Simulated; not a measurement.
# Hf2CaSnTe4, a composed functional: a self-consistent calculation at fixed positions

Program: an electronic-structure code (development build), plane waves with its own PAW datasets. The cell is a known structure type with other elements put in, then strained and with its atoms displaced. It was generated, and needn't be a real material.

## Input

Lengths are in Å, energies in eV and positions fractional. Keys for the starting density, mixing and convergence are left out.

```yaml
crystal:
  lattice:
    - [-4.006984, 4.047334, 3.398196]
    - [4.135954, -4.134574, 3.650592]
    - [3.997828, 4.125419, -3.500037]
  atoms:
    - { symbol: Hf, position: [0.502162, 0.012441, 0.500781] }
    - { symbol: Hf, position: [0.993557, 0.502543, 0.496241] }
    - { symbol: Ca, position: [0.499985, 0.499532, 0.997821] }
    - { symbol: Sn, position: [0.99069, 0.008769, 0.007107] }
    - { symbol: Te, position: [0.426915, 0.428043, 0.365093] }
    - { symbol: Te, position: [0.583184, 0.95043, 0.99496] }
    - { symbol: Te, position: [0.061676, 0.055661, 0.648279] }
    - { symbol: Te, position: [0.944463, 0.571558, 0.993951] }
kpoints:
  mp_grid: { grid: [4, 4, 3], shift: [0.5, 0.0, 0.5] }
magnetization:
  spin_polarized: false
scf:
  occupations: { method: fermi_dirac }
  lower_state_search: "off"
hamiltonian:
  pseudopotentials: { kind: paw }
  xc:
    exchange: { pbe: { weight: 1.0, kappa: 0.72, mu: 0.1603 } }
    correlation: pbe
basis:
  ecutwfc: 420
```

## Result

- Free energy: -66743.9357 eV per cell, -8342.9920 eV per atom (its zero depends on the PAW datasets)
- Energy extrapolated to zero smearing: -66743.8108 eV per cell
- Valence electrons: 140
- k-points at the start of the run: 24
- Spin: not polarised

Electrons near each atom are the smooth valence density's integral over a sphere (radii in Å: Hf 1.40, Ca 1.40, Sn 1.40, Te 1.40). The spheres may overlap, only waves up to 11 Å⁻¹ are summed, and the values aren't ionic charges.

| Atom | Electrons |
|---|---|
| Hf 1 | 23.58 |
| Hf 2 | 23.58 |
| Ca 3 | 8.72 |
| Sn 4 | 12.48 |
| Te 5 | 14.16 |
| Te 6 | 14.20 |
| Te 7 | 14.18 |
| Te 8 | 14.12 |

Long-wave Fourier components of the smooth valence density, as its integral over the cell times exp(-iG·r), in electrons:

| h k l | d, Å | Re | Im |
|---|---|---|---|
| 1 -1 0 | 5.768 | -17.1 | -1.56 |
| 0 0 1 | 5.758 | -15.6 | 0.83 |
| 0 1 0 | 5.423 | 4.55 | -2.57 |
| 0 1 -1 | 5.402 | 5.66 | -1.80 |
| 1 0 0 | 5.271 | 4.74 | 2.14 |
| 1 0 -1 | 5.229 | 5.62 | -0.15 |
| 1 -1 1 | 4.085 | 27.4 | 4.12 |
| 1 -1 -1 | 4.065 | 26.4 | 3.98 |
| 1 1 -1 | 3.522 | 11.2 | 0.07 |
| 1 -2 1 | 3.295 | 2.00 | 30.5 |
| 1 -2 0 | 3.295 | 2.26 | 26.6 |
| 0 1 1 | 3.261 | 2.79 | 27.5 |
| 0 1 -2 | 3.247 | 1.06 | 27.4 |
| 1 0 1 | 3.232 | 3.26 | 26.4 |

This state isn't known to be the ground state.
